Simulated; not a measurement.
# Sr2CuS2Br2, PBE: a self-consistent calculation at fixed positions

Program: an electronic-structure code (development build), plane waves with its own PAW datasets. The cell is a known structure type with other elements put in, then strained and with its atoms displaced. It was generated, and needn't be a real material.

## Input

Lengths are in Å, energies in eV and positions fractional. Keys for the starting density, mixing and convergence are left out.

```yaml
crystal:
  lattice:
    - [-0.055821, 4.435065, 0.106809]
    - [4.237173, -0.055821, -0.133286]
    - [2.376818, 1.960321, -8.947154]
  atoms:
    - { symbol: Sr, position: [0.398156, 0.404202, 0.215504] }
    - { symbol: Sr, position: [0.596437, 0.614574, 0.783971] }
    - { symbol: Cu, position: [0.99835, 0.993828, 0.010512] }
    - { symbol: S, position: [0.509348, 0.017328, 0.001379] }
    - { symbol: S, position: [0.951487, 0.511172, 0.988638] }
    - { symbol: Br, position: [0.175004, 0.14958, 0.693394] }
    - { symbol: Br, position: [0.849024, 0.851656, 0.285479] }
kpoints:
  mp_grid: { grid: [4, 5, 2], shift: [0.5, 0.0, 0.5] }
magnetization:
  spin_polarized: false
scf:
  occupations: { method: fermi_dirac }
  lower_state_search: "off"
hamiltonian:
  pseudopotentials: { kind: paw }
  xc: pbe
basis:
  ecutwfc: 420
```

## Result

- Free energy: -21092.4341 eV per cell, -3013.2049 eV per atom (its zero depends on the PAW datasets)
- Energy extrapolated to zero smearing: -21092.4128 eV per cell
- Valence electrons: 65
- k-points at the start of the run: 20
- Spin: not polarised

Electrons near each atom are the smooth valence density's integral over a sphere (radii in Å: Sr 1.40, Cu 1.40, S 1.32, Br 1.40). The spheres may overlap, only waves up to 11 Å⁻¹ are summed, and the values aren't ionic charges.

| Atom | Electrons |
|---|---|
| Sr 1 | 8.10 |
| Sr 2 | 8.15 |
| Cu 3 | 19.34 |
| S 4 | 5.64 |
| S 5 | 5.71 |
| Br 6 | 6.15 |
| Br 7 | 6.22 |

Long-wave Fourier components of the smooth valence density, as its integral over the cell times exp(-iG·r), in electrons:

| h k l | d, Å | Re | Im |
|---|---|---|---|
| 0 0 1 | 8.913 | 29.6 | -1.06 |
| 0 0 2 | 4.456 | 5.02 | -2.76 |
| 1 0 0 | 4.349 | 10.5 | 1.09 |
| 1 0 1 | 4.251 | 12.6 | 0.64 |
| 0 1 1 | 4.175 | 11.9 | -0.01 |
| 0 1 0 | 4.059 | 11.5 | 1.05 |
| 1 0 -1 | 3.637 | 12.4 | 3.34 |
| 0 1 2 | 3.552 | 13.4 | -3.35 |
| 1 0 2 | 3.472 | 13.6 | -0.42 |
| 0 1 -1 | 3.348 | 13.0 | 1.92 |
| 1 -1 0 | 3.096 | 24.9 | -1.36 |
| 1 1 1 | 3.024 | 24.3 | -1.08 |
| 1 -1 -1 | 2.999 | 9.44 | -0.01 |
| 0 0 3 | 2.971 | 17.9 | -1.54 |

This state isn't known to be the ground state.
